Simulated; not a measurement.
# CaMg2Sb2, r2SCAN: a self-consistent calculation at fixed positions

Program: an electronic-structure code (development build), plane waves with its own PAW datasets. The cell matches entry 7221200 of the Crystallography Open Database, at 1.026 times its volume per atom.

## Input

Lengths are in Å, energies in eV and positions fractional. Keys for the starting density, mixing and convergence are left out.

```yaml
crystal:
  lattice:
    - [4.69992, 0.0, 0.0]
    - [-2.34996, 4.070252, 0.0]
    - [0.0, 0.0, 7.644934]
  atoms:
    - { symbol: Ca, position: [0.0, 0.0, 0.0] }
    - { symbol: Mg, position: [0.3333, 0.6667, 0.6315] }
    - { symbol: Mg, position: [0.6667, 0.3333, 0.3685] }
    - { symbol: Sb, position: [0.3333, 0.6667, 0.246] }
    - { symbol: Sb, position: [0.6667, 0.3333, 0.754] }
kpoints:
  mp_grid: { grid: [5, 5, 3], shift: [0.0, 0.0, 0.5] }
magnetization:
  spin_polarized: false
scf:
  occupations: { method: fermi_dirac }
  lower_state_search: "off"
hamiltonian:
  pseudopotentials: { kind: paw }
  xc: r2scan
basis:
  ecutwfc: 500
```

## Result

- Free energy: -18677.1661 eV per cell, -3735.4332 eV per atom (its zero depends on the PAW datasets)
- Energy extrapolated to zero smearing: -18677.1660 eV per cell
- Valence electrons: 60
- k-points at the start of the run: 24
- Spin: not polarised

Electrons near each atom are the smooth valence density's integral over a sphere (radii in Å: Ca 1.40, Mg 1.40, Sb 1.40). The spheres may overlap, only waves up to 11 Å⁻¹ are summed, and the values aren't ionic charges.

| Atom | Electrons |
|---|---|
| Ca 1 | 8.32 |
| Mg 2 | 8.84 |
| Mg 3 | 8.84 |
| Sb 4 | 13.29 |
| Sb 5 | 13.29 |

Long-wave Fourier components of the smooth valence density, as its integral over the cell times exp(-iG·r), in electrons:

| h k l | d, Å | Re | Im |
|---|---|---|---|
| 0 0 1 | 7.645 | -3.02 | 0.00 |
| 0 1 0 | 4.070 | -12.2 | 0.00 |
| 1 0 0 | 4.070 | -12.2 | 0.00 |
| 1 -1 0 | 4.070 | -12.2 | 0.00 |
| 0 0 2 | 3.822 | -16.0 | 0.00 |
| 0 1 1 | 3.593 | 19.4 | 0.00 |
| 0 1 -1 | 3.593 | 3.09 | 0.00 |
| 1 0 1 | 3.593 | 3.09 | 0.00 |
| 1 0 -1 | 3.593 | 19.4 | 0.00 |
| 1 -1 1 | 3.593 | 19.4 | 0.00 |
| 1 -1 -1 | 3.593 | 3.10 | 0.00 |
| 0 1 2 | 2.786 | 26.6 | 0.00 |
| 0 1 -2 | 2.786 | 1.60 | 0.00 |
| 1 0 2 | 2.786 | 1.60 | 0.00 |

This state isn't known to be the ground state.
